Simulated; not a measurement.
# Se4Cl4Tl5Bi, PBE: a self-consistent calculation at fixed positions

Program: an electronic-structure code (development build), plane waves with its own PAW datasets. The cell is a crystal's, with a point defect. It was generated, and needn't be a real material.

## Input

Lengths are in Å, energies in eV and positions fractional. Keys for the starting density, mixing and convergence are left out.

```yaml
crystal:
  lattice:
    - [-4.74701, 4.740374, 4.713707]
    - [4.787179, -4.663905, 4.677406]
    - [4.71355, 4.630444, -4.637238]
  atoms:
    - { symbol: Se, position: [0.543677, 0.546391, 0.546741] }
    - { symbol: Se, position: [0.482898, 0.999899, 0.953719] }
    - { symbol: Se, position: [0.966581, 0.518195, 0.013123] }
    - { symbol: Se, position: [0.016009, 0.956723, 0.502118] }
    - { symbol: Cl, position: [0.030529, 0.029175, 0.034806] }
    - { symbol: Cl, position: [0.519481, 0.003496, 0.468764] }
    - { symbol: Cl, position: [0.480245, 0.499745, 0.997458] }
    - { symbol: Cl, position: [0.003732, 0.474471, 0.500595] }
    - { symbol: Tl, position: [0.241605, 0.541329, 0.297637] }
    - { symbol: Tl, position: [0.768591, 0.929366, 0.205311] }
    - { symbol: Tl, position: [0.310389, 0.245231, 0.549395] }
    - { symbol: Bi, position: [0.188245, 0.752738, 0.938812] }
    - { symbol: Tl, position: [0.543361, 0.291922, 0.240934] }
    - { symbol: Tl, position: [0.942709, 0.184889, 0.738627] }
kpoints:
  mp_grid: { grid: [3, 3, 3], shift: [0.0, 0.0, 0.0] }
magnetization:
  spin_polarized: false
scf:
  occupations: { method: fermi_dirac }
  lower_state_search: "off"
hamiltonian:
  pseudopotentials: { kind: paw }
  xc: pbe
basis:
  ecutwfc: 420
```

## Result

- Free energy: -95812.9810 eV per cell, -6843.7844 eV per atom (its zero depends on the PAW datasets)
- Energy extrapolated to zero smearing: -95812.8070 eV per cell
- Valence electrons: 172
- k-points at the start of the run: 14
- Spin: not polarised

Electrons near each atom are the smooth valence density's integral over a sphere (radii in Å: Se 1.40, Cl 1.28, Tl 1.40, Bi 1.40). The spheres may overlap, only waves up to 11 Å⁻¹ are summed, and the values aren't ionic charges.

| Atom | Electrons |
|---|---|
| Se 1 | 15.00 |
| Se 2 | 15.09 |
| Se 3 | 15.09 |
| Se 4 | 15.14 |
| Cl 5 | 6.16 |
| Cl 6 | 6.15 |
| Cl 7 | 6.15 |
| Cl 8 | 6.15 |
| Tl 9 | 11.30 |
| Tl 10 | 11.32 |
| Tl 11 | 11.30 |
| Bi 12 | 12.83 |
| Tl 13 | 11.30 |
| Tl 14 | 11.30 |

Long-wave Fourier components of the smooth valence density, as its integral over the cell times exp(-iG·r), in electrons:

| h k l | d, Å | Re | Im |
|---|---|---|---|
| 0 1 0 | 6.707 | 1.61 | -4.08 |
| 1 -1 0 | 6.695 | 1.25 | 1.67 |
| 1 0 0 | 6.687 | 2.58 | -12.6 |
| 1 0 -1 | 6.650 | -0.11 | -8.55 |
| 0 0 1 | 6.647 | 0.92 | -8.07 |
| 0 1 -1 | 6.579 | -0.03 | 9.64 |
| 1 -1 -1 | 4.750 | -46.0 | -2.45 |
| 1 1 -1 | 4.695 | -45.9 | -2.78 |
| 1 -1 1 | 4.685 | -45.3 | -5.31 |
| 0 1 1 | 3.874 | 6.03 | 18.0 |
| 1 -2 0 | 3.872 | 8.72 | 11.9 |
| 2 -1 -1 | 3.871 | -8.08 | 21.2 |
| 1 1 0 | 3.867 | 8.21 | 16.1 |
| 2 -1 0 | 3.860 | -11.6 | 17.3 |

This state isn't known to be the ground state.
